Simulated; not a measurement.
# RbCd4Sb3, a composed functional: a self-consistent calculation at fixed positions

Program: an electronic-structure code (development build), plane waves with its own PAW datasets. The cell is a known structure type with other elements put in, at an estimated volume. It was generated, and needn't be a real material.

## Input

Lengths are in Å, energies in eV and positions fractional. Keys for the starting density, mixing and convergence are left out.

```yaml
crystal:
  lattice:
    - [4.617094, 0.0, 0.0]
    - [-2.308547, 3.998524, 0.0]
    - [-2.308547, 1.332841, 12.705808]
  atoms:
    - { symbol: Rb, position: [0.5, 0.5, 0.5] }
    - { symbol: Cd, position: [0.08647, 0.91353, 0.25941] }
    - { symbol: Cd, position: [0.91353, 0.08647, 0.74059] }
    - { symbol: Cd, position: [0.30242, 0.69758, 0.90726] }
    - { symbol: Cd, position: [0.69758, 0.30242, 0.09274] }
    - { symbol: Sb, position: [0.231, 0.769, 0.693] }
    - { symbol: Sb, position: [0.769, 0.231, 0.307] }
    - { symbol: Sb, position: [0.0, 0.0, 0.0] }
kpoints:
  mp_grid: { grid: [5, 5, 2], shift: [0.0, 0.0, 0.0] }
magnetization:
  spin_polarized: false
scf:
  occupations: { method: fermi_dirac }
  lower_state_search: "off"
hamiltonian:
  pseudopotentials: { kind: paw }
  xc: { exchange: r2scan, correlation: pbesol }
basis:
  ecutwfc: 500
```

## Result

- Free energy: -55919.6849 eV per cell, -6989.9606 eV per atom (its zero depends on the PAW datasets)
- Energy extrapolated to zero smearing: -55919.6743 eV per cell
- Valence electrons: 134
- k-points at the start of the run: 18
- Spin: not polarised

Electrons near each atom are the smooth valence density's integral over a sphere (radii in Å: Rb 1.40, Cd 1.40, Sb 1.40). The spheres may overlap, only waves up to 11 Å⁻¹ are summed, and the values aren't ionic charges.

| Atom | Electrons |
|---|---|
| Rb 1 | 7.49 |
| Cd 2 | 18.79 |
| Cd 3 | 18.79 |
| Cd 4 | 18.73 |
| Cd 5 | 18.73 |
| Sb 6 | 13.32 |
| Sb 7 | 13.32 |
| Sb 8 | 13.26 |

Long-wave Fourier components of the smooth valence density, as its integral over the cell times exp(-iG·r), in electrons:

| h k l | d, Å | Re | Im |
|---|---|---|---|
| 0 0 1 | 12.706 | 26.0 | 0.00 |
| 0 0 2 | 6.353 | -21.2 | 0.00 |
| 0 0 3 | 4.235 | 25.4 | 0.00 |
| 0 1 0 | 3.977 | 24.6 | 0.00 |
| 1 0 0 | 3.977 | 24.6 | 0.00 |
| 1 -1 -1 | 3.977 | 24.6 | 0.00 |
| 0 1 1 | 3.913 | -14.9 | 0.00 |
| 1 0 -1 | 3.913 | -14.9 | 0.00 |
| 1 -1 0 | 3.913 | -14.9 | 0.00 |
| 0 1 -1 | 3.687 | 24.6 | 0.00 |
| 1 0 1 | 3.687 | 24.6 | 0.00 |
| 1 -1 -2 | 3.687 | 24.6 | 0.00 |
| 0 1 2 | 3.541 | -40.1 | 0.00 |
| 1 0 -2 | 3.541 | -40.1 | 0.00 |

This state isn't known to be the ground state.
